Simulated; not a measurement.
# Os2Pd4Gd4, PBE: a self-consistent calculation at fixed positions

Program: an electronic-structure code (development build), plane waves with its own PAW datasets. The cell is a known structure type with other elements put in, at an estimated volume. It was generated, and needn't be a real material.

## Input

Lengths are in Å, energies in eV and positions fractional. Keys for the starting density, mixing and convergence are left out.

```yaml
crystal:
  lattice:
    - [7.486491, 0.0, 0.0]
    - [0.0, 7.486491, 0.0]
    - [0.0, 0.0, 3.578998]
  atoms:
    - { symbol: Os, position: [0.0, 0.0, 0.0] }
    - { symbol: Os, position: [0.5, 0.5, 0.0] }
    - { symbol: Pd, position: [0.3762, 0.8762, 0.0] }
    - { symbol: Pd, position: [0.1238, 0.3762, 0.0] }
    - { symbol: Pd, position: [0.6238, 0.1238, 0.0] }
    - { symbol: Pd, position: [0.8762, 0.6238, 0.0] }
    - { symbol: Gd, position: [0.1746, 0.6746, 0.5] }
    - { symbol: Gd, position: [0.3254, 0.1746, 0.5] }
    - { symbol: Gd, position: [0.8254, 0.3254, 0.5] }
    - { symbol: Gd, position: [0.6746, 0.8254, 0.5] }
kpoints:
  mp_grid: { grid: [3, 3, 5], shift: [0.5, 0.5, 0.5] }
magnetization:
  spin_polarized: false
scf:
  occupations: { method: fermi_dirac }
  lower_state_search: "off"
hamiltonian:
  pseudopotentials: { kind: paw }
  xc: pbe
basis:
  ecutwfc: 420
```

## Result

- Free energy: -87963.6294 eV per cell, -8796.3629 eV per atom (its zero depends on the PAW datasets)
- Energy extrapolated to zero smearing: -87961.9869 eV per cell
- Valence electrons: 176
- k-points at the start of the run: 9
- Spin: not polarised

Electrons near each atom are the smooth valence density's integral over a sphere (radii in Å: Os 1.40, Pd 1.40, Gd 1.40). The spheres may overlap, only waves up to 11 Å⁻¹ are summed, and the values aren't ionic charges.

| Atom | Electrons |
|---|---|
| Os 1 | 14.46 |
| Os 2 | 14.46 |
| Pd 3 | 17.48 |
| Pd 4 | 17.48 |
| Pd 5 | 17.48 |
| Pd 6 | 17.48 |
| Gd 7 | 15.98 |
| Gd 8 | 15.98 |
| Gd 9 | 15.98 |
| Gd 10 | 15.98 |

Long-wave Fourier components of the smooth valence density, as its integral over the cell times exp(-iG·r), in electrons:

| h k l | d, Å | Re | Im |
|---|---|---|---|
| 1 1 0 | 5.294 | -17.2 | 0.00 |
| 1 -1 0 | 5.294 | -17.2 | 0.00 |
| 0 2 0 | 3.743 | -6.12 | 0.00 |
| 2 0 0 | 3.743 | -6.12 | 0.00 |
| 0 0 1 | 3.579 | 25.8 | 0.00 |
| 1 2 0 | 3.348 | 2.18 | 0.00 |
| 1 -2 0 | 3.348 | -2.18 | 0.00 |
| 2 1 0 | 3.348 | -2.18 | 0.00 |
| 2 -1 0 | 3.348 | 2.18 | 0.00 |
| 1 1 1 | 2.965 | 3.06 | 0.00 |
| 1 1 -1 | 2.965 | 3.06 | 0.00 |
| 1 -1 1 | 2.965 | 3.06 | 0.00 |
| 1 -1 -1 | 2.965 | 3.06 | 0.00 |
| 2 2 0 | 2.647 | 28.4 | 0.00 |

This state isn't known to be the ground state.
